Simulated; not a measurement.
# P2Na6, PBE: a self-consistent calculation at fixed positions

Program: an electronic-structure code (development build), plane waves with its own PAW datasets. The cell is a known structure type with other elements put in, then strained and with its atoms displaced. It was generated, and needn't be a real material.

## Input

Lengths are in Å, energies in eV and positions fractional. Keys for the starting density, mixing and convergence are left out.

```yaml
crystal:
  lattice:
    - [4.969521, -0.024431, -0.048672]
    - [-2.505918, 4.267865, 0.012095]
    - [-0.085921, -0.024953, 8.87652]
  atoms:
    - { symbol: P, position: [0.330342, 0.629868, 0.230073] }
    - { symbol: P, position: [0.639927, 0.29757, 0.752478] }
    - { symbol: Na, position: [0.010558, 0.971016, 0.249376] }
    - { symbol: Na, position: [0.954866, 0.930768, 0.770537] }
    - { symbol: Na, position: [0.311669, 0.704855, 0.576526] }
    - { symbol: Na, position: [0.666647, 0.322767, 0.095478] }
    - { symbol: Na, position: [0.359488, 0.712508, 0.922173] }
    - { symbol: Na, position: [0.673189, 0.332103, 0.433379] }
kpoints:
  mp_grid: { grid: [4, 4, 2], shift: [0.0, 0.5, 0.0] }
magnetization:
  spin_polarized: false
scf:
  occupations: { method: fermi_dirac, width: 0.0553 }
  lower_state_search: "off"
hamiltonian:
  pseudopotentials: { kind: paw }
  xc: pbe
basis:
  ecutwfc: 420
```

## Result

- Free energy: -10432.3406 eV per cell, -1304.0426 eV per atom (its zero depends on the PAW datasets)
- Energy extrapolated to zero smearing: -10432.3405 eV per cell
- Valence electrons: 64
- k-points at the start of the run: 16
- Spin: not polarised

Electrons near each atom are the smooth valence density's integral over a sphere (radii in Å: P 1.39, Na 1.40). The spheres may overlap, only waves up to 11 Å⁻¹ are summed, and the values aren't ionic charges.

| Atom | Electrons |
|---|---|
| P 1 | 4.31 |
| P 2 | 4.32 |
| Na 3 | 8.35 |
| Na 4 | 8.36 |
| Na 5 | 8.27 |
| Na 6 | 8.30 |
| Na 7 | 8.33 |
| Na 8 | 8.28 |

Long-wave Fourier components of the smooth valence density, as its integral over the cell times exp(-iG·r), in electrons:

| h k l | d, Å | Re | Im |
|---|---|---|---|
| 0 0 1 | 8.875 | 1.01 | -0.35 |
| 0 0 2 | 4.438 | -5.39 | -0.26 |
| 1 -1 0 | 4.310 | -6.83 | -4.45 |
| 1 0 0 | 4.272 | -3.88 | 1.64 |
| 0 1 0 | 4.255 | 0.05 | 4.94 |
| 1 -1 -1 | 3.898 | 8.45 | 3.31 |
| 1 0 -1 | 3.880 | -5.49 | 1.10 |
| 1 -1 1 | 3.856 | -4.02 | 0.43 |
| 0 1 -1 | 3.846 | 11.2 | -0.97 |
| 0 1 1 | 3.829 | -8.12 | 3.07 |
| 1 0 1 | 3.820 | 3.90 | -0.49 |
| 1 -1 -2 | 3.113 | -19.2 | -1.43 |
| 1 0 -2 | 3.108 | -17.4 | -2.75 |
| 0 1 -2 | 3.080 | -14.3 | -4.62 |

This state isn't known to be the ground state.
